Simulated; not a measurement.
# Cl5BrCs2V2, LDA +U: a self-consistent calculation at fixed positions

Program: an electronic-structure code (development build), plane waves with its own PAW datasets. The cell is a crystal's, with a point defect. It was generated, and needn't be a real material.

## Input

Lengths are in Å, energies in eV and positions fractional. Keys for the starting density, mixing and convergence are left out.

```yaml
crystal:
  lattice:
    - [3.606228, 6.384262, 0.18215]
    - [-3.656155, 6.413087, -0.009507]
    - [0.15971, 0.08306, 6.013991]
  atoms:
    - { symbol: Cl, position: [0.162071, 0.186366, 0.240183] }
    - { symbol: Cl, position: [0.821275, 0.327932, 0.768175] }
    - { symbol: Cl, position: [0.695318, 0.182081, 0.267269] }
    - { symbol: Br, position: [0.840908, 0.845386, 0.738515] }
    - { symbol: Cl, position: [0.144549, 0.673061, 0.264026] }
    - { symbol: Cl, position: [0.295625, 0.844531, 0.760724] }
    - { symbol: Cs, position: [0.296943, 0.355452, 0.693014] }
    - { symbol: Cs, position: [0.626921, 0.672185, 0.249866] }
    - { symbol: V, position: [0.009537, 0.006074, 0.005683] }
    - { symbol: V, position: [0.980802, 0.997646, 0.525099] }
kpoints:
  mp_grid: { grid: [3, 3, 3], shift: [0.5, 0.0, 0.5] }
magnetization:
  spin_polarized: false
scf:
  occupations: { method: gaussian, width: 0.0278 }
  lower_state_search: "off"
hamiltonian:
  pseudopotentials: { kind: paw }
  xc: lda
  hubbard: { projectors: atomic, sites: [{ species: V, l: d, u_eff: 4.83 }] }
total_charge: -2
basis:
  ecutwfc: 420
```

## Result

- Free energy: -24634.3223 eV per cell, -2463.4322 eV per atom (its zero depends on the PAW datasets)
- Energy extrapolated to zero smearing: -24634.3223 eV per cell
- Valence electrons: 88
- k-points at the start of the run: 14
- Spin: not polarised

Electrons near each atom are the smooth valence density's integral over a sphere (radii in Å: Cl 1.28, Br 1.40, Cs 1.40, V 1.40). The spheres may overlap, only waves up to 11 Å⁻¹ are summed, and the values aren't ionic charges.

| Atom | Electrons |
|---|---|
| Cl 1 | 6.24 |
| Cl 2 | 6.28 |
| Cl 3 | 6.32 |
| Br 4 | 6.36 |
| Cl 5 | 6.27 |
| Cl 6 | 6.36 |
| Cs 7 | 6.72 |
| Cs 8 | 6.71 |
| V 9 | 12.30 |
| V 10 | 12.47 |

Eigenvalues of the Hubbard occupation matrices (for one spin):

- V 9 3d: 0.06 0.16 0.23 0.91 0.95
- V 10 3d: 0.14 0.17 0.22 0.93 0.94

Long-wave Fourier components of the smooth valence density, as its integral over the cell times exp(-iG·r), in electrons:

| h k l | d, Å | Re | Im |
|---|---|---|---|
| 1 1 0 | 6.397 | 25.7 | 0.16 |
| 0 1 0 | 6.335 | 21.8 | -0.93 |
| 1 0 0 | 6.286 | 25.4 | -0.62 |
| 0 0 1 | 6.006 | -2.34 | 0.70 |
| 1 0 1 | 4.478 | 1.45 | 2.05 |
| 1 1 1 | 4.440 | -0.28 | -4.35 |
| 0 1 -1 | 4.431 | 1.26 | -1.94 |
| 1 1 -1 | 4.319 | 2.25 | -7.65 |
| 0 1 1 | 4.289 | 0.60 | 2.25 |
| 1 0 -1 | 4.219 | 0.00 | -3.20 |
| 1 2 0 | 3.691 | 18.7 | 0.37 |
| 2 1 0 | 3.662 | 18.6 | 7.17 |
| 1 -1 0 | 3.627 | 17.4 | 2.24 |
| 2 1 1 | 3.199 | 2.57 | -2.65 |

This state isn't known to be the ground state.
